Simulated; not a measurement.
# K2Cl2O6AgHg2Ti, PBEsol: a self-consistent calculation at fixed positions

Program: an electronic-structure code (development build), plane waves with its own PAW datasets. The cell is a stack of two films. It was generated, and needn't be a real material.

## Input

Lengths are in Å, energies in eV and positions fractional. Keys for the starting density, mixing and convergence are left out.

```yaml
crystal:
  lattice:
    - [4.278035, -0.017894, -0.001053]
    - [0.05447, 4.306088, 0.005446]
    - [-0.003587, 0.01843, 14.567148]
  atoms:
    - { symbol: K, position: [0.065229, 0.489307, 0.080805] }
    - { symbol: K, position: [0.087188, 0.513264, 0.410271] }
    - { symbol: Cl, position: [0.536269, 0.964519, 0.232091] }
    - { symbol: Cl, position: [0.575335, 0.997819, 0.567677] }
    - { symbol: O, position: [0.226649, 0.023971, 0.251878] }
    - { symbol: O, position: [0.259583, 0.051253, 0.58373] }
    - { symbol: O, position: [0.607396, 0.651151, 0.252034] }
    - { symbol: O, position: [0.628304, 0.683649, 0.584049] }
    - { symbol: O, position: [0.591109, 0.016276, 0.13136] }
    - { symbol: O, position: [0.628273, 0.040632, 0.461768] }
    - { symbol: Ag, position: [0.218063, 0.719649, 0.900994] }
    - { symbol: Hg, position: [0.711077, 0.724505, 0.770013] }
    - { symbol: Hg, position: [0.717071, 0.225616, 0.902011] }
    - { symbol: Ti, position: [0.211027, 0.225381, 0.772534] }
kpoints:
  mp_grid: { grid: [4, 4, 2], shift: [0.5, 0.0, 0.0] }
magnetization:
  spin_polarized: false
scf:
  occupations: { method: fermi_dirac }
  lower_state_search: "off"
hamiltonian:
  pseudopotentials: { kind: paw }
  xc: pbesol
basis:
  ecutwfc: 420
```

## Result

- Free energy: -45839.0769 eV per cell, -3274.2198 eV per atom (its zero depends on the PAW datasets)
- Energy extrapolated to zero smearing: -45838.9955 eV per cell
- Valence electrons: 139
- k-points at the start of the run: 16
- Spin: not polarised

Electrons near each atom are the smooth valence density's integral over a sphere (radii in Å: K 1.40, Cl 1.28, O 0.95, Ag 1.40, Hg 1.40, Ti 1.40). The spheres may overlap, only waves up to 11 Å⁻¹ are summed, and the values aren't ionic charges.

| Atom | Electrons |
|---|---|
| K 1 | 7.83 |
| K 2 | 7.78 |
| Cl 3 | 9.96 |
| Cl 4 | 9.73 |
| O 5 | 6.08 |
| O 6 | 6.05 |
| O 7 | 6.02 |
| O 8 | 6.05 |
| O 9 | 5.86 |
| O 10 | 5.76 |
| Ag 11 | 18.09 |
| Hg 12 | 18.67 |
| Hg 13 | 18.66 |
| Ti 14 | 10.55 |

Long-wave Fourier components of the smooth valence density, as its integral over the cell times exp(-iG·r), in electrons:

| h k l | d, Å | Re | Im |
|---|---|---|---|
| 0 0 1 | 14.567 | 17.9 | 28.6 |
| 0 0 2 | 7.284 | -11.9 | 23.4 |
| 0 0 3 | 4.856 | -29.1 | 17.8 |
| 0 1 0 | 4.306 | 9.87 | 11.9 |
| 1 0 0 | 4.278 | -14.1 | 7.41 |
| 0 1 1 | 4.133 | -12.3 | -5.41 |
| 0 1 -1 | 4.127 | -3.92 | 0.93 |
| 1 0 -1 | 4.105 | 14.5 | -1.62 |
| 1 0 1 | 4.104 | -0.10 | -0.14 |
| 0 1 2 | 3.711 | -1.84 | -19.9 |
| 0 1 -2 | 3.703 | -3.73 | -0.06 |
| 1 0 -2 | 3.690 | 5.32 | -12.7 |
| 1 0 2 | 3.688 | 7.65 | 4.90 |
| 0 0 4 | 3.642 | -3.42 | -0.92 |

This state isn't known to be the ground state.
